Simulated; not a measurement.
# SrO6GeAu, PBE: a self-consistent calculation at fixed positions

Program: an electronic-structure code (development build), plane waves with its own PAW datasets. The cell is a known structure type with other elements put in, at an estimated volume. It was generated, and needn't be a real material.

## Input

Lengths are in Å, energies in eV and positions fractional. Keys for the starting density, mixing and convergence are left out.

```yaml
crystal:
  lattice:
    - [2.422328, 4.195594, 0.0]
    - [-2.422328, 4.195594, 0.0]
    - [0.0, 0.0, 5.168176]
  atoms:
    - { symbol: Sr, position: [0.0, 0.0, 0.0] }
    - { symbol: O, position: [0.38, 0.625, 0.3111] }
    - { symbol: O, position: [0.995, 0.38, 0.3111] }
    - { symbol: O, position: [0.625, 0.995, 0.3111] }
    - { symbol: O, position: [0.995, 0.625, 0.6889] }
    - { symbol: O, position: [0.625, 0.38, 0.6889] }
    - { symbol: O, position: [0.38, 0.995, 0.6889] }
    - { symbol: Ge, position: [0.6667, 0.6666, 0.5] }
    - { symbol: Au, position: [0.3333, 0.3334, 0.5] }
kpoints:
  mp_grid: { grid: [4, 4, 4], shift: [0.0, 0.0, 0.5] }
magnetization:
  spin_polarized: false
scf:
  occupations: { method: fermi_dirac, width: 0.1381 }
  lower_state_search: "off"
hamiltonian:
  pseudopotentials: { kind: paw }
  xc: pbe
basis:
  ecutwfc: 420
```

## Result

- Free energy: -24385.2205 eV per cell, -2709.4689 eV per atom (its zero depends on the PAW datasets)
- Energy extrapolated to zero smearing: -24385.0941 eV per cell
- Valence electrons: 79
- k-points at the start of the run: 20
- Spin: not polarised

Electrons near each atom are the smooth valence density's integral over a sphere (radii in Å: Sr 1.40, O 0.95, Ge 1.40, Au 1.40). The spheres may overlap, only waves up to 11 Å⁻¹ are summed, and the values aren't ionic charges.

| Atom | Electrons |
|---|---|
| Sr 1 | 8.16 |
| O 2 | 5.89 |
| O 3 | 5.89 |
| O 4 | 5.89 |
| O 5 | 5.89 |
| O 6 | 5.89 |
| O 7 | 5.89 |
| Ge 8 | 16.06 |
| Au 9 | 20.18 |

Long-wave Fourier components of the smooth valence density, as its integral over the cell times exp(-iG·r), in electrons:

| h k l | d, Å | Re | Im |
|---|---|---|---|
| 0 0 1 | 5.168 | -32.4 | 0.00 |
| 0 1 0 | 4.196 | -10.7 | -2.14 |
| 1 0 0 | 4.196 | -10.7 | -2.14 |
| 1 1 0 | 4.196 | -10.7 | 2.14 |
| 0 1 1 | 3.257 | 17.7 | 1.68 |
| 0 1 -1 | 3.257 | 17.7 | 1.68 |
| 1 0 1 | 3.257 | 17.6 | 1.68 |
| 1 0 -1 | 3.257 | 17.6 | 1.68 |
| 1 1 1 | 3.257 | 17.6 | -1.68 |
| 1 1 -1 | 3.257 | 17.6 | -1.68 |
| 0 0 2 | 2.584 | 5.00 | 0.00 |
| 1 2 0 | 2.422 | 10.3 | 0.00 |
| 1 -1 0 | 2.422 | 10.3 | 0.00 |
| 2 1 0 | 2.422 | 10.3 | 0.00 |

This state isn't known to be the ground state.
